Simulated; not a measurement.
# Ge2Ru2Yb, PBE: a self-consistent calculation at fixed positions

Program: an electronic-structure code (development build), plane waves with its own PAW datasets. The cell matches entry 1538038 of the Crystallography Open Database, at 0.990 times its volume per atom.

## Input

Lengths are in Å, energies in eV and positions fractional. Keys for the starting density, mixing and convergence are left out.

```yaml
crystal:
  lattice:
    - [0.0, 4.188396, 0.0]
    - [4.188396, 0.0, 0.0]
    - [2.094198, 2.094198, -4.864539]
  atoms:
    - { symbol: Ge, position: [0.375, 0.375, 0.25] }
    - { symbol: Ge, position: [0.625, 0.625, 0.75] }
    - { symbol: Ru, position: [0.75, 0.25, 0.5] }
    - { symbol: Ru, position: [0.25, 0.75, 0.5] }
    - { symbol: Yb, position: [0.0, 0.0, 0.0] }
kpoints:
  mp_grid: { grid: [5, 5, 4], shift: [0.5, 0.5, 0.0] }
magnetization:
  spin_polarized: false
scf:
  occupations: { method: gaussian, width: 0.2429 }
  lower_state_search: "off"
hamiltonian:
  pseudopotentials: { kind: paw }
  xc: pbe
basis:
  ecutwfc: 420
```

## Result

- Free energy: -34144.9286 eV per cell, -6828.9857 eV per atom (its zero depends on the PAW datasets)
- Energy extrapolated to zero smearing: -34144.8388 eV per cell
- Valence electrons: 84
- k-points at the start of the run: 33
- Spin: not polarised

Electrons near each atom are the smooth valence density's integral over a sphere (radii in Å: Ge 1.40, Ru 1.40, Yb 1.40). The spheres may overlap, only waves up to 11 Å⁻¹ are summed, and the values aren't ionic charges.

| Atom | Electrons |
|---|---|
| Ge 1 | 13.61 |
| Ge 2 | 13.61 |
| Ru 3 | 15.45 |
| Ru 4 | 15.45 |
| Yb 5 | 22.05 |

Long-wave Fourier components of the smooth valence density, as its integral over the cell times exp(-iG·r), in electrons:

| h k l | d, Å | Re | Im |
|---|---|---|---|
| 0 0 1 | 4.864 | -5.99 | 0.00 |
| 0 1 0 | 3.847 | 3.14 | 0.00 |
| 0 1 1 | 3.847 | 3.14 | 0.00 |
| 1 0 0 | 3.847 | 3.14 | 0.00 |
| 1 0 1 | 3.847 | 3.14 | 0.00 |
| 1 1 1 | 2.962 | 16.4 | 0.00 |
| 1 -1 0 | 2.962 | 16.4 | 0.00 |
| 0 1 2 | 2.564 | 27.2 | 0.00 |
| 0 1 -1 | 2.564 | 27.2 | 0.00 |
| 1 0 2 | 2.564 | 27.2 | 0.00 |
| 1 0 -1 | 2.564 | 27.2 | 0.00 |
| 1 1 0 | 2.530 | 30.8 | 0.00 |
| 1 1 2 | 2.530 | 30.8 | 0.00 |
| 1 -1 1 | 2.530 | 30.8 | 0.00 |

This state isn't known to be the ground state.
